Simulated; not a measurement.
# Rh3SiGd, a composed functional: a self-consistent calculation at fixed positions

Program: an electronic-structure code (development build), plane waves with its own PAW datasets. The cell is a known structure type with other elements put in, at an estimated volume. It was generated, and needn't be a real material.

## Input

Lengths are in Å, energies in eV and positions fractional. Keys for the starting density, mixing and convergence are left out.

```yaml
crystal:
  lattice:
    - [4.301836, 0.0, 0.0]
    - [0.0, 4.301836, 0.0]
    - [0.0, 0.0, 4.301836]
  atoms:
    - { symbol: Rh, position: [0.0, 0.5, 0.5] }
    - { symbol: Rh, position: [0.5, 0.0, 0.5] }
    - { symbol: Rh, position: [0.5, 0.5, 0.0] }
    - { symbol: Si, position: [0.5, 0.5, 0.5] }
    - { symbol: Gd, position: [0.0, 0.0, 0.0] }
kpoints:
  mp_grid: { grid: [4, 4, 4], shift: [0.0, 0.0, 0.0] }
magnetization:
  spin_polarized: false
scf:
  occupations: { method: fermi_dirac }
  lower_state_search: "off"
hamiltonian:
  pseudopotentials: { kind: paw }
  xc: { exchange: b88, correlation: lyp }
basis:
  ecutwfc: 420
```

## Result

- Free energy: -29239.1840 eV per cell, -5847.8368 eV per atom (its zero depends on the PAW datasets)
- Energy extrapolated to zero smearing: -29238.7054 eV per cell
- Valence electrons: 73
- k-points at the start of the run: 10
- Spin: not polarised

Electrons near each atom are the smooth valence density's integral over a sphere (radii in Å: Rh 1.40, Si 1.40, Gd 1.40). The spheres may overlap, only waves up to 11 Å⁻¹ are summed, and the values aren't ionic charges.

| Atom | Electrons |
|---|---|
| Rh 1 | 16.67 |
| Rh 2 | 16.67 |
| Rh 3 | 16.67 |
| Si 4 | 5.69 |
| Gd 5 | 15.91 |

Long-wave Fourier components of the smooth valence density, as its integral over the cell times exp(-iG·r), in electrons:

| h k l | d, Å | Re | Im |
|---|---|---|---|
| 0 0 1 | 4.302 | -2.24 | 0.00 |
| 0 1 0 | 4.302 | -2.24 | 0.00 |
| 1 0 0 | 4.302 | -2.24 | 0.00 |
| 0 1 1 | 3.042 | 0.90 | 0.00 |
| 0 1 -1 | 3.042 | 0.90 | 0.00 |
| 1 0 1 | 3.042 | 0.90 | 0.00 |
| 1 0 -1 | 3.042 | 0.90 | 0.00 |
| 1 1 0 | 3.042 | 0.90 | 0.00 |
| 1 -1 0 | 3.042 | 0.90 | 0.00 |
| 1 1 1 | 2.484 | 35.0 | 0.00 |
| 1 1 -1 | 2.484 | 35.0 | 0.00 |
| 1 -1 1 | 2.484 | 35.0 | 0.00 |
| 1 -1 -1 | 2.484 | 35.0 | 0.00 |
| 0 0 2 | 2.151 | 29.9 | 0.00 |

A later search on this cell and these settings reached a state 41 meV per atom lower, so the state above isn't the ground state.
